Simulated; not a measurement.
# Sc6NiTe2, PBEsol with spin-orbit coupling: a self-consistent calculation at fixed positions

Program: an electronic-structure code (development build), plane waves with its own PAW datasets. The cell is a known structure type with other elements put in, at an estimated volume. It was generated, and needn't be a real material.

## Input

Lengths are in Å, energies in eV and positions fractional. Keys for the starting density, mixing and convergence are left out.

```yaml
crystal:
  lattice:
    - [3.802791, 6.586622, 0.0]
    - [-3.802791, 6.586622, 0.0]
    - [0.0, 0.0, 3.781998]
  atoms:
    - { symbol: Sc, position: [0.242, 0.758, 0.0] }
    - { symbol: Sc, position: [0.758, 0.0, 0.0] }
    - { symbol: Sc, position: [0.0, 0.242, 0.0] }
    - { symbol: Sc, position: [0.6068, 0.3932, 0.5] }
    - { symbol: Sc, position: [0.3932, 0.0, 0.5] }
    - { symbol: Sc, position: [0.0, 0.6068, 0.5] }
    - { symbol: Ni, position: [0.0, 0.0, 0.5] }
    - { symbol: Te, position: [0.3333, 0.3334, 0.0] }
    - { symbol: Te, position: [0.6667, 0.6666, 0.0] }
kpoints:
  mp_grid: { grid: [3, 3, 5], shift: [0.0, 0.0, 0.0] }
magnetization:
  noncollinear: true
  spin_orbit: true
scf:
  occupations: { method: gaussian, width: 0.0257 }
hamiltonian:
  pseudopotentials: { kind: paw_fr }
  xc: pbesol
basis:
  ecutwfc: 420
```

## Result

- Free energy: -32288.6251 eV per cell, -3587.6250 eV per atom (its zero depends on the PAW datasets)
- Energy extrapolated to zero smearing: -32288.6221 eV per cell
- Valence electrons: 116
- k-points at the start of the run: 12
- Spin: spinor wavefunctions, with every site's spin moment under 0.01 μB

Electrons near each atom are the smooth valence density's integral over a sphere (radii in Å: Sc 1.40, Ni 1.38, Te 1.40). The spheres may overlap, only waves up to 11 Å⁻¹ are summed, and the values aren't ionic charges.

| Atom | Electrons |
|---|---|
| Sc 1 | 9.65 |
| Sc 2 | 9.65 |
| Sc 3 | 9.65 |
| Sc 4 | 9.55 |
| Sc 5 | 9.55 |
| Sc 6 | 9.55 |
| Ni 7 | 17.70 |
| Te 8 | 14.32 |
| Te 9 | 14.32 |

Long-wave Fourier components of the smooth valence density, as its integral over the cell times exp(-iG·r), in electrons:

| h k l | d, Å | Re | Im |
|---|---|---|---|
| 0 1 0 | 6.587 | 8.05 | 0.00 |
| 1 0 0 | 6.587 | 8.07 | 0.00 |
| 1 1 0 | 6.587 | 8.07 | 0.00 |
| 1 -1 0 | 3.803 | 20.5 | -2.42 |
| 1 2 0 | 3.803 | 20.5 | -2.42 |
| 2 1 0 | 3.803 | 20.5 | 2.42 |
| 0 0 1 | 3.782 | 7.22 | 0.00 |
| 0 2 0 | 3.293 | 7.12 | 0.00 |
| 2 0 0 | 3.293 | 7.10 | 0.00 |
| 2 2 0 | 3.293 | 7.10 | 0.00 |
| 0 1 1 | 3.280 | -13.0 | 0.00 |
| 0 1 -1 | 3.280 | -13.0 | 0.00 |
| 1 0 1 | 3.280 | -13.0 | 0.00 |
| 1 0 -1 | 3.280 | -13.0 | 0.00 |

This state isn't known to be the ground state.
